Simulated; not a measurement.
# K2As2S6Sn, PBE: a self-consistent calculation at fixed positions

Program: an electronic-structure code (development build), plane waves with its own PAW datasets. The cell is a crystal's, with a point defect. It was generated, and needn't be a real material.

## Input

Lengths are in Å, energies in eV and positions fractional. Keys for the starting density, mixing and convergence are left out.

```yaml
crystal:
  lattice:
    - [3.368506, 5.72057, -0.205864]
    - [-3.389541, 5.732715, -0.01772]
    - [-0.201785, -0.138445, 6.867121]
  atoms:
    - { symbol: K, position: [0.027094, 0.990453, 0.004386] }
    - { symbol: As, position: [0.379346, 0.358178, 0.095161] }
    - { symbol: As, position: [0.65181, 0.688708, 0.933982] }
    - { symbol: S, position: [0.121073, 0.213748, 0.212641] }
    - { symbol: S, position: [0.65554, 0.105598, 0.241804] }
    - { symbol: S, position: [0.230532, 0.684305, 0.230662] }
    - { symbol: S, position: [0.908596, 0.745144, 0.757872] }
    - { symbol: S, position: [0.311877, 0.939584, 0.758027] }
    - { symbol: S, position: [0.7459, 0.363361, 0.80341] }
    - { symbol: Sn, position: [0.349901, 0.308913, 0.613265] }
    - { symbol: K, position: [0.639609, 0.649442, 0.422815] }
kpoints:
  mp_grid: { grid: [3, 3, 3], shift: [0.5, 0.0, 0.0] }
magnetization:
  spin_polarized: false
scf:
  occupations: { method: fermi_dirac }
  lower_state_search: "off"
hamiltonian:
  pseudopotentials: { kind: paw }
  xc: pbe
basis:
  ecutwfc: 420
```

## Result

- Free energy: -24223.5365 eV per cell, -2202.1397 eV per atom (its zero depends on the PAW datasets)
- Energy extrapolated to zero smearing: -24223.4104 eV per cell
- Valence electrons: 98
- k-points at the start of the run: 14
- Spin: not polarised

Electrons near each atom are the smooth valence density's integral over a sphere (radii in Å: K 1.40, As 1.40, S 1.32, Sn 1.40). The spheres may overlap, only waves up to 11 Å⁻¹ are summed, and the values aren't ionic charges.

| Atom | Electrons |
|---|---|
| K 1 | 8.47 |
| As 2 | 14.46 |
| As 3 | 14.17 |
| S 4 | 5.19 |
| S 5 | 5.50 |
| S 6 | 5.45 |
| S 7 | 5.22 |
| S 8 | 5.30 |
| S 9 | 5.37 |
| Sn 10 | 11.88 |
| K 11 | 7.88 |

Long-wave Fourier components of the smooth valence density, as its integral over the cell times exp(-iG·r), in electrons:

| h k l | d, Å | Re | Im |
|---|---|---|---|
| 0 0 1 | 6.855 | 19.7 | 1.81 |
| 0 1 0 | 5.828 | -10.1 | -2.73 |
| 1 0 0 | 5.800 | -17.8 | -4.48 |
| 1 1 0 | 5.723 | -5.79 | 2.95 |
| 1 0 -1 | 4.588 | 8.87 | 2.58 |
| 0 1 1 | 4.505 | -4.39 | 4.41 |
| 1 1 -1 | 4.482 | -1.65 | 4.08 |
| 0 1 -1 | 4.377 | 8.38 | 3.81 |
| 1 1 1 | 4.310 | 14.3 | -8.49 |
| 1 0 1 | 4.284 | -4.49 | 3.78 |
| 0 0 2 | 3.427 | 3.42 | -6.55 |
| 1 -1 0 | 3.375 | 34.2 | -5.64 |
| 1 2 0 | 3.329 | 30.5 | -4.70 |
| 2 1 0 | 3.314 | 29.9 | -6.12 |

This state isn't known to be the ground state.
